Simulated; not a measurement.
# Na3SO4F, r2SCAN: a self-consistent calculation at fixed positions

Program: an electronic-structure code (development build), plane waves with its own PAW datasets. The cell is strained, with displaced atoms. It was generated, and needn't be a real material.

## Input

Lengths are in Å, energies in eV and positions fractional. Keys for the starting density, mixing and convergence are left out.

```yaml
crystal:
  lattice:
    - [4.993445, 0.126912, -0.040868]
    - [-0.030002, 4.852556, 0.110975]
    - [-0.201792, -0.051853, 4.693876]
  atoms:
    - { symbol: Na, position: [0.533677, 0.498265, 0.992966] }
    - { symbol: Na, position: [0.997771, 0.50552, 0.476183] }
    - { symbol: Na, position: [0.474117, 0.017193, 0.498078] }
    - { symbol: S, position: [0.493434, 0.500619, 0.527694] }
    - { symbol: O, position: [0.325291, 0.328085, 0.313359] }
    - { symbol: O, position: [0.666576, 0.667235, 0.332505] }
    - { symbol: O, position: [0.330102, 0.699871, 0.663934] }
    - { symbol: O, position: [0.656401, 0.323723, 0.668114] }
    - { symbol: F, position: [0.987702, 0.00779, 0.998615] }
kpoints:
  mp_grid: { grid: [4, 4, 4], shift: [0.0, 0.5, 0.0] }
magnetization:
  spin_polarized: false
scf:
  occupations: { method: fermi_dirac, width: 0.0458 }
  lower_state_search: "off"
hamiltonian:
  pseudopotentials: { kind: paw }
  xc: r2scan
basis:
  ecutwfc: 500
```

## Result

- Free energy: -8452.5469 eV per cell, -939.1719 eV per atom (its zero depends on the PAW datasets)
- Energy extrapolated to zero smearing: -8452.5469 eV per cell
- Valence electrons: 64
- k-points at the start of the run: 32
- Spin: not polarised

Electrons near each atom are the smooth valence density's integral over a sphere (radii in Å: Na 1.40, S 1.32, O 0.95, F 0.96). The spheres may overlap, only waves up to 11 Å⁻¹ are summed, and the values aren't ionic charges.

| Atom | Electrons |
|---|---|
| Na 1 | 9.66 |
| Na 2 | 9.15 |
| Na 3 | 9.72 |
| S 4 | 11.14 |
| O 5 | 6.01 |
| O 6 | 6.05 |
| O 7 | 6.11 |
| O 8 | 6.32 |
| F 9 | 6.65 |

Long-wave Fourier components of the smooth valence density, as the integral over the cell of the density times exp(-iG·r), in electrons:

| h k l | d, Å | Re | Im |
|---|---|---|---|
| 1 0 0 | 4.988 | -15.8 | 0.45 |
| 0 1 0 | 4.853 | -14.4 | -0.69 |
| 0 0 1 | 4.692 | -15.0 | -0.70 |
| 1 1 0 | 3.513 | 6.17 | -1.88 |
| 1 0 -1 | 3.509 | 6.95 | 4.76 |
| 1 -1 0 | 3.444 | 5.99 | -3.43 |
| 0 1 1 | 3.395 | 5.21 | 0.78 |
| 0 1 -1 | 3.351 | 5.98 | -1.83 |
| 1 0 1 | 3.333 | 6.11 | 1.01 |
| 1 1 -1 | 2.849 | 20.3 | -13.9 |
| 1 -1 -1 | 2.838 | 20.5 | 12.0 |
| 1 1 1 | 2.776 | 20.7 | 12.9 |
| 1 -1 1 | 2.719 | 21.5 | -8.86 |
| 2 0 0 | 2.494 | 16.2 | -0.10 |

This state isn't known to be the ground state.
